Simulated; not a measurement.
# Si4Ca4, BLYP: a self-consistent calculation at fixed positions

Program: an electronic-structure code (development build), plane waves with its own PAW datasets. The cell is a crystal's, with a point defect. It was generated, and needn't be a real material.

## Input

Lengths are in Å, energies in eV and positions fractional. Keys for the starting density, mixing and convergence are left out.

```yaml
crystal:
  lattice:
    - [-8.130045, 0.296599, -0.106148]
    - [0.174091, -4.601942, 0.073784]
    - [-0.01378, 2.214206, 5.55832]
  atoms:
    - { symbol: Si, position: [0.367763, 0.092139, 0.154243] }
    - { symbol: Si, position: [0.858039, 0.071932, 0.142783] }
    - { symbol: Si, position: [0.153358, 0.921479, 0.842555] }
    - { symbol: Ca, position: [0.629842, 0.899913, 0.817021] }
    - { symbol: Ca, position: [0.375776, 0.339816, 0.67603] }
    - { symbol: Ca, position: [0.877795, 0.374211, 0.711524] }
    - { symbol: Ca, position: [0.089019, 0.637254, 0.293828] }
    - { symbol: Si, position: [0.604051, 0.601285, 0.253348] }
kpoints:
  mp_grid: { grid: [3, 4, 3], shift: [0.0, 0.0, 0.0] }
magnetization:
  spin_polarized: false
scf:
  occupations: { method: gaussian, width: 0.0184 }
  lower_state_search: "off"
hamiltonian:
  pseudopotentials: { kind: paw }
  xc: blyp
basis:
  ecutwfc: 420
```

## Result

- Free energy: -9848.1241 eV per cell, -1231.0155 eV per atom (its zero depends on the PAW datasets)
- Energy extrapolated to zero smearing: -9848.1229 eV per cell
- Valence electrons: 56
- k-points at the start of the run: 19
- Spin: not polarised

Electrons near each atom are the smooth valence density's integral over a sphere (radii in Å: Si 1.40, Ca 1.40). The spheres may overlap, only waves up to 11 Å⁻¹ are summed, and the values aren't ionic charges.

| Atom | Electrons |
|---|---|
| Si 1 | 3.19 |
| Si 2 | 3.16 |
| Si 3 | 3.20 |
| Ca 4 | 8.69 |
| Ca 5 | 8.48 |
| Ca 6 | 8.45 |
| Ca 7 | 8.42 |
| Si 8 | 2.85 |

Long-wave Fourier components of the smooth valence density, as its integral over the cell times exp(-iG·r), in electrons:

| h k l | d, Å | Re | Im |
|---|---|---|---|
| 1 0 0 | 8.111 | 0.62 | 1.10 |
| 0 0 1 | 5.592 | 0.59 | 9.58 |
| 1 0 -1 | 4.657 | 4.01 | 10.6 |
| 1 0 1 | 4.552 | -7.80 | -3.48 |
| 0 1 0 | 4.293 | -3.54 | -1.37 |
| 0 1 -1 | 4.203 | -0.34 | 1.74 |
| 2 0 0 | 4.056 | 2.05 | 0.77 |
| 1 -1 0 | 3.923 | -5.19 | 1.38 |
| 1 -1 1 | 3.824 | -5.10 | 5.93 |
| 1 1 0 | 3.677 | -6.90 | 5.27 |
| 1 1 -1 | 3.646 | -5.74 | 2.60 |
| 2 0 -1 | 3.322 | 7.24 | -1.05 |
| 2 0 1 | 3.246 | -10.2 | -7.17 |
| 2 -1 0 | 3.070 | -21.6 | -8.00 |

This state isn't known to be the ground state.
